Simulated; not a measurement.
# F2S2La2Cu2, r2SCAN with spin-orbit coupling: a self-consistent calculation at fixed positions

Program: an electronic-structure code (development build), plane waves with its own PAW datasets. The cell is a known structure type with other elements put in, at an estimated volume. It was generated, and needn't be a real material.

## Input

Lengths are in Å, energies in eV and positions fractional. Keys for the starting density, mixing and convergence are left out.

```yaml
crystal:
  lattice:
    - [4.096876, 0.0, 0.0]
    - [0.0, 4.096876, 0.0]
    - [0.0, 0.0, 8.731899]
  atoms:
    - { symbol: F, position: [0.25, 0.75, 0.0] }
    - { symbol: F, position: [0.75, 0.25, 0.0] }
    - { symbol: S, position: [0.25, 0.25, 0.661] }
    - { symbol: S, position: [0.75, 0.75, 0.339] }
    - { symbol: La, position: [0.25, 0.25, 0.1478] }
    - { symbol: La, position: [0.75, 0.75, 0.8522] }
    - { symbol: Cu, position: [0.25, 0.75, 0.5] }
    - { symbol: Cu, position: [0.75, 0.25, 0.5] }
kpoints:
  mp_grid: { grid: [5, 5, 2], shift: [0.5, 0.5, 0.0] }
magnetization:
  noncollinear: true
  spin_orbit: true
scf:
  occupations: { method: fermi_dirac }
hamiltonian:
  pseudopotentials: { kind: paw_fr }
  xc: r2scan
basis:
  ecutwfc: 500
```

## Result

- Free energy: -29199.9190 eV per cell, -3649.9899 eV per atom (its zero depends on the PAW datasets)
- Energy extrapolated to zero smearing: -29199.8063 eV per cell
- Valence electrons: 86
- k-points at the start of the run: 12
- Spin: spinor wavefunctions, with every site's spin moment under 0.01 μB

Electrons near each atom are the smooth valence density's integral over a sphere (radii in Å: F 0.96, S 1.32, La 1.40, Cu 1.40). The spheres may overlap, only waves up to 11 Å⁻¹ are summed, and the values aren't ionic charges.

| Atom | Electrons |
|---|---|
| F 1 | 6.81 |
| F 2 | 6.81 |
| S 3 | 5.36 |
| S 4 | 5.36 |
| La 5 | 8.26 |
| La 6 | 8.26 |
| Cu 7 | 18.39 |
| Cu 8 | 18.39 |

Long-wave Fourier components of the smooth valence density, as its integral over the cell times exp(-iG·r), in electrons:

| h k l | d, Å | Re | Im |
|---|---|---|---|
| 0 0 1 | 8.732 | -17.6 | 0.00 |
| 0 0 2 | 4.366 | 38.2 | 0.00 |
| 0 1 1 | 3.709 | -2.62 | 0.00 |
| 0 1 -1 | 3.709 | 2.62 | 0.00 |
| 1 0 1 | 3.709 | -2.62 | 0.00 |
| 1 0 -1 | 3.709 | 2.62 | 0.00 |
| 0 1 2 | 2.987 | -12.3 | 0.00 |
| 0 1 -2 | 2.987 | 12.3 | 0.00 |
| 1 0 2 | 2.987 | -12.3 | 0.00 |
| 1 0 -2 | 2.987 | 12.3 | 0.00 |
| 0 0 3 | 2.911 | -20.3 | 0.00 |
| 1 1 0 | 2.897 | 26.9 | 0.00 |
| 1 -1 0 | 2.897 | -26.9 | 0.00 |
| 1 1 1 | 2.750 | -19.4 | 0.00 |

This state isn't known to be the ground state.
